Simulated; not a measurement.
# C2NOH5, a composed functional: a self-consistent calculation at fixed positions

Program: an electronic-structure code (development build), plane waves with its own PAW datasets. The system is an isolated atom, molecule or cluster in a periodic box.

## Input

Lengths are in Å, energies in eV and positions fractional. Keys for the starting density, mixing and convergence are left out.

```yaml
crystal:
  lattice:
    - [12.634623, 0.0, 0.0]
    - [0.0, 11.652852, 0.0]
    - [0.0, 0.0, 13.521117]
  atoms:
    - { symbol: C, position: [0.577681174, 0.449028061, 0.582472856] }
    - { symbol: "N", position: [0.525073641, 0.536294677, 0.566958459] }
    - { symbol: O, position: [0.531656247, 0.594026101, 0.479042511] }
    - { symbol: C, position: [0.447478029, 0.553394248, 0.417830705] }
    - { symbol: H, position: [0.626026915, 0.414928528, 0.526225237] }
    - { symbol: H, position: [0.571421021, 0.405480915, 0.650545944] }
    - { symbol: H, position: [0.451173285, 0.594519085, 0.349454056] }
    - { symbol: H, position: [0.373973085, 0.571671282, 0.450663645] }
    - { symbol: H, position: [0.456543166, 0.462330235, 0.406454361] }
kpoints:
  mp_grid: { grid: [1, 1, 1], shift: [0.0, 0.0, 0.0] }
magnetization:
  spin_polarized: false
scf:
  occupations: { method: fermi_dirac, width: 0.0141 }
  lower_state_search: "off"
hamiltonian:
  pseudopotentials: { kind: paw }
  xc: { exchange: r2scan, correlation: pbesol }
basis:
  ecutwfc: 500
```

## Result

- Free energy: -1538.7902 eV per cell, -170.9767 eV per atom (its zero depends on the PAW datasets)
- Energy extrapolated to zero smearing: -1538.7902 eV per cell
- Valence electrons: 24
- k-points at the start of the run: 1
- Spin: not polarised

Electrons near each atom are the smooth valence density's integral over a sphere (radii in Å: C 1.06, N 1.02, O 0.95, H 0.66). The spheres may overlap, only waves up to 11 Å⁻¹ are summed, and the values aren't ionic charges.

| Atom | Electrons |
|---|---|
| C 1 | 5.00 |
| N 2 | 5.63 |
| O 3 | 6.02 |
| C 4 | 4.86 |
| H 5 | 0.93 |
| H 6 | 0.92 |
| H 7 | 0.95 |
| H 8 | 0.95 |
| H 9 | 0.91 |

Long-wave Fourier components of the smooth valence density, as its integral over the cell times exp(-iG·r), in electrons:

| h k l | d, Å | Re | Im |
|---|---|---|---|
| 0 0 1 | 13.521 | -21.0 | 0.63 |
| 1 0 0 | 12.635 | -21.8 | 2.36 |
| 0 1 0 | 11.653 | -21.2 | 4.32 |
| 1 0 1 | 9.232 | 16.5 | -2.68 |
| 1 0 -1 | 9.232 | 21.6 | -1.68 |
| 0 1 1 | 8.827 | 20.5 | -4.81 |
| 0 1 -1 | 8.827 | 16.4 | -3.40 |
| 1 1 0 | 8.566 | 20.2 | -6.27 |
| 1 -1 0 | 8.566 | 18.2 | 2.26 |
| 1 1 1 | 7.236 | -17.0 | 6.62 |
| 1 1 -1 | 7.236 | -18.1 | 5.16 |
| 1 -1 1 | 7.236 | -12.0 | -1.74 |
| 1 -1 -1 | 7.236 | -20.1 | -2.63 |
| 0 0 2 | 6.761 | 13.6 | -0.98 |

This state isn't known to be the ground state.
